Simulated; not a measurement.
# C5OH8, r2SCAN: a self-consistent calculation at fixed positions

Program: an electronic-structure code (development build), plane waves with its own PAW datasets. The system is an isolated atom, molecule or cluster in a periodic box.

## Input

Lengths are in Å, energies in eV and positions fractional. Keys for the starting density, mixing and convergence are left out.

```yaml
crystal:
  lattice:
    - [12.481155, 0.0, 0.0]
    - [0.0, 12.022479, 0.0]
    - [0.0, 0.0, 12.43428]
  atoms:
    - { symbol: C, position: [0.405866488, 0.573213933, 0.616231644] }
    - { symbol: C, position: [0.435374787, 0.512732705, 0.516910698] }
    - { symbol: C, position: [0.529376176, 0.459079928, 0.503970705] }
    - { symbol: C, position: [0.603637625, 0.457300039, 0.592003159] }
    - { symbol: O, position: [0.676069883, 0.385892847, 0.595744326] }
    - { symbol: C, position: [0.562444662, 0.410547663, 0.395063319] }
    - { symbol: H, position: [0.428599738, 0.520986609, 0.67484873] }
    - { symbol: H, position: [0.323930117, 0.590945326, 0.610953154] }
    - { symbol: H, position: [0.448887553, 0.663711438, 0.626831527] }
    - { symbol: H, position: [0.387342908, 0.527909986, 0.43827829] }
    - { symbol: H, position: [0.602066365, 0.511557824, 0.654067608] }
    - { symbol: H, position: [0.508752092, 0.458391381, 0.32515127] }
    - { symbol: H, position: [0.648603186, 0.431558585, 0.382538965] }
    - { symbol: H, position: [0.546016329, 0.336288562, 0.402620582] }
kpoints:
  mp_grid: { grid: [1, 1, 1], shift: [0.0, 0.0, 0.0] }
magnetization:
  spin_polarized: false
scf:
  occupations: { method: gaussian, width: 0.0526 }
  lower_state_search: "off"
hamiltonian:
  pseudopotentials: { kind: paw }
  xc: r2scan
basis:
  ecutwfc: 500
```

## Result

- Free energy: -1952.0477 eV per cell, -139.4320 eV per atom (its zero depends on the PAW datasets)
- Energy extrapolated to zero smearing: -1952.0477 eV per cell
- Valence electrons: 34
- k-points at the start of the run: 1
- Spin: not polarised

Electrons near each atom are the smooth valence density's integral over a sphere (radii in Å: C 1.06, O 0.95, H 0.66). The spheres may overlap, only waves up to 11 Å⁻¹ are summed, and the values aren't ionic charges.

| Atom | Electrons |
|---|---|
| C 1 | 4.72 |
| C 2 | 4.56 |
| C 3 | 4.76 |
| C 4 | 5.18 |
| O 5 | 5.89 |
| C 6 | 4.65 |
| H 7 | 1.00 |
| H 8 | 0.94 |
| H 9 | 0.73 |
| H 10 | 0.80 |
| H 11 | 1.00 |
| H 12 | 0.72 |
| H 13 | 0.84 |
| H 14 | 1.13 |

Long-wave Fourier components of the smooth valence density, as its integral over the cell times exp(-iG·r), in electrons:

| h k l | d, Å | Re | Im |
|---|---|---|---|
| 1 0 0 | 12.481 | -26.0 | 5.76 |
| 0 0 1 | 12.434 | -27.1 | 6.76 |
| 0 1 0 | 12.023 | -28.9 | -5.87 |
| 1 0 1 | 8.809 | 20.1 | -8.33 |
| 1 0 -1 | 8.809 | 21.5 | -0.85 |
| 1 1 0 | 8.659 | 29.9 | -0.64 |
| 1 -1 0 | 8.659 | 14.9 | -7.86 |
| 0 1 1 | 8.643 | 21.6 | -0.72 |
| 0 1 -1 | 8.643 | 24.6 | 10.6 |
| 1 1 1 | 7.106 | -21.2 | 6.08 |
| 1 1 -1 | 7.106 | -26.5 | -5.58 |
| 1 -1 1 | 7.106 | -13.8 | 7.17 |
| 1 -1 -1 | 7.106 | -10.4 | 5.72 |
| 2 0 0 | 6.241 | 9.45 | -5.24 |

This state isn't known to be the ground state.
